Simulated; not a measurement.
# As3SnH12, a composed functional: a self-consistent calculation at fixed positions

Program: an electronic-structure code (development build), plane waves with its own PAW datasets. The cell is a crystal's, with a point defect. It was generated, and needn't be a real material.

## Input

Lengths are in Å, energies in eV and positions fractional. Keys for the starting density, mixing and convergence are left out.

```yaml
crystal:
  lattice:
    - [6.306449, 0.024398, -0.03037]
    - [0.024398, 6.253332, 0.002895]
    - [-0.03037, 0.002895, 6.285996]
  atoms:
    - { symbol: As, position: [0.249397, 0.240005, 0.253511] }
    - { symbol: As, position: [0.252461, 0.753566, 0.74367] }
    - { symbol: As, position: [0.759114, 0.75568, 0.248121] }
    - { symbol: Sn, position: [0.747947, 0.240787, 0.743629] }
    - { symbol: H, position: [0.183618, 0.505679, 0.987598] }
    - { symbol: H, position: [0.992469, 0.692016, 0.493981] }
    - { symbol: H, position: [0.816675, 0.508926, 0.996648] }
    - { symbol: H, position: [0.999653, 0.308214, 0.498908] }
    - { symbol: H, position: [0.002033, 0.173227, 0.486477] }
    - { symbol: H, position: [0.495374, 0.002891, 0.673338] }
    - { symbol: H, position: [0.018902, 0.811633, 0.499011] }
    - { symbol: H, position: [0.484175, 0.996982, 0.310096] }
    - { symbol: H, position: [0.315182, 0.50881, 0.990801] }
    - { symbol: H, position: [0.49928, 0.989681, 0.182588] }
    - { symbol: H, position: [0.686724, 0.48857, 0.004849] }
    - { symbol: H, position: [0.500385, 0.992792, 0.815819] }
kpoints:
  mp_grid: { grid: [3, 3, 3], shift: [0.0, 0.0, 0.5] }
magnetization:
  spin_polarized: false
scf:
  occupations: { method: fermi_dirac }
  lower_state_search: "off"
hamiltonian:
  pseudopotentials: { kind: paw }
  xc: { exchange: r2scan, correlation: pbe }
total_charge: -1
basis:
  ecutwfc: 500
```

## Result

- Free energy: -20804.9636 eV per cell, -1300.3102 eV per atom (its zero depends on the PAW datasets)
- Energy extrapolated to zero smearing: -20804.8615 eV per cell
- Valence electrons: 72
- k-points at the start of the run: 14
- Spin: not polarised

Electrons near each atom are the smooth valence density's integral over a sphere (radii in Å: As 1.40, Sn 1.40, H 0.66). The spheres may overlap, only waves up to 11 Å⁻¹ are summed, and the values aren't ionic charges.

| Atom | Electrons |
|---|---|
| As 1 | 13.71 |
| As 2 | 13.72 |
| As 3 | 13.72 |
| Sn 4 | 12.03 |
| H 5 | 0.71 |
| H 6 | 0.76 |
| H 7 | 0.72 |
| H 8 | 0.71 |
| H 9 | 0.70 |
| H 10 | 0.68 |
| H 11 | 0.76 |
| H 12 | 0.72 |
| H 13 | 0.71 |
| H 14 | 0.72 |
| H 15 | 0.72 |
| H 16 | 0.67 |

Long-wave Fourier components of the smooth valence density, as its integral over the cell times exp(-iG·r), in electrons:

| h k l | d, Å | Re | Im |
|---|---|---|---|
| 1 0 0 | 6.306 | 0.47 | -1.80 |
| 0 0 1 | 6.286 | -1.19 | -1.70 |
| 0 1 0 | 6.253 | 2.46 | 1.85 |
| 1 0 -1 | 4.473 | -4.66 | 1.71 |
| 1 1 0 | 4.458 | -4.44 | 0.43 |
| 0 1 1 | 4.435 | -4.83 | -0.07 |
| 0 1 -1 | 4.431 | -1.25 | 0.89 |
| 1 0 1 | 4.431 | -0.97 | -0.54 |
| 1 -1 0 | 4.423 | -1.11 | -0.75 |
| 1 1 -1 | 3.647 | -0.59 | -42.8 |
| 1 -1 -1 | 3.630 | 1.91 | 42.9 |
| 1 1 1 | 3.626 | -0.89 | 42.8 |
| 1 -1 1 | 3.605 | -0.77 | -42.7 |
| 2 0 0 | 3.153 | -36.0 | 1.29 |

This state isn't known to be the ground state.
